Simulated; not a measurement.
# Rh3EuB2, LDA with spin-orbit coupling: a self-consistent calculation at fixed positions

Program: an electronic-structure code (development build), plane waves with its own PAW datasets. The cell is a known structure type with other elements put in, at an estimated volume. It was generated, and needn't be a real material.

## Input

Lengths are in Å, energies in eV and positions fractional. Keys for the starting density, mixing and convergence are left out.

```yaml
crystal:
  lattice:
    - [5.718672, 0.0, 0.0]
    - [-2.859336, 4.952518, 0.0]
    - [0.0, 0.0, 3.00717]
  atoms:
    - { symbol: Rh, position: [0.5, 0.0, 0.0], spin: 1, spin_axis: [-0.20831, 0.97769, -0.02687] }
    - { symbol: Rh, position: [0.5, 0.5, 0.0], spin: 1, spin_axis: [-0.20831, 0.97769, -0.02687] }
    - { symbol: Rh, position: [0.0, 0.5, 0.0], spin: 1, spin_axis: [-0.20831, 0.97769, -0.02687] }
    - { symbol: Eu, position: [0.0, 0.0, 0.5], spin: 7, spin_axis: [-0.20831, 0.97769, -0.02687] }
    - { symbol: B, position: [0.3333, 0.6667, 0.5] }
    - { symbol: B, position: [0.6666, 0.3333, 0.5] }
kpoints:
  mp_grid: { grid: [4, 4, 6], shift: [0.0, 0.0, 0.5] }
magnetization:
  noncollinear: true
  spin_orbit: true
scf:
  occupations: { method: fermi_dirac, width: 0.0403 }
hamiltonian:
  pseudopotentials: { kind: paw_fr }
  xc: lda
basis:
  ecutwfc: 420
```

## Result

- Free energy: -27718.7919 eV per cell, -4619.7986 eV per atom (its zero depends on the PAW datasets)
- Energy extrapolated to zero smearing: -27718.7801 eV per cell
- Valence electrons: 74
- k-points at the start of the run: 96
- Spin: spinor wavefunctions
- Total spin moment of the cell: about (0.0, 0.0, -6.8) μB

Electrons near each atom are the smooth valence density's integral over a sphere (radii in Å: Rh 1.40, Eu 1.40, B 1.15). The spheres may overlap, only waves up to 11 Å⁻¹ are summed, and the values aren't ionic charges. The spin moments are the program's own, under a smooth weight round each atom that overlaps its neighbours', so an atom can show some of a neighbour's spin and they needn't add up to the total.

| Atom | Electrons | Spin moment (x, y, z), μB |
|---|---|---|
| Rh 1 | 16.46 | 0.00, 0.00, 0.00 |
| Rh 2 | 16.46 | 0.00, 0.00, 0.00 |
| Rh 3 | 16.46 | 0.00, 0.00, 0.00 |
| Eu 4 | 14.87 | 0.00, 0.00, -6.27 |
| B 5 | 2.88 | 0.00, 0.00, 0.01 |
| B 6 | 2.88 | 0.00, 0.00, 0.01 |

Long-wave Fourier components of the smooth valence density, as its integral over the cell times exp(-iG·r), in electrons:

| h k l | d, Å | Re | Im |
|---|---|---|---|
| 0 1 0 | 4.952 | -3.03 | 0.00 |
| 1 0 0 | 4.952 | -3.03 | 0.00 |
| 1 -1 0 | 4.952 | -3.03 | 0.00 |
| 0 0 1 | 3.007 | 19.7 | 0.00 |
| 1 1 0 | 2.859 | 1.29 | 0.00 |
| 1 -2 0 | 2.859 | 1.29 | 0.00 |
| 2 -1 0 | 2.859 | 1.29 | 0.00 |
| 0 1 1 | 2.570 | -16.5 | 0.00 |
| 0 1 -1 | 2.570 | -16.5 | 0.00 |
| 1 0 1 | 2.570 | -16.5 | 0.00 |
| 1 0 -1 | 2.570 | -16.5 | 0.00 |
| 1 -1 1 | 2.570 | -16.5 | 0.00 |
| 1 -1 -1 | 2.570 | -16.5 | 0.00 |
| 0 2 0 | 2.476 | 33.5 | 0.00 |

This state isn't known to be the ground state.
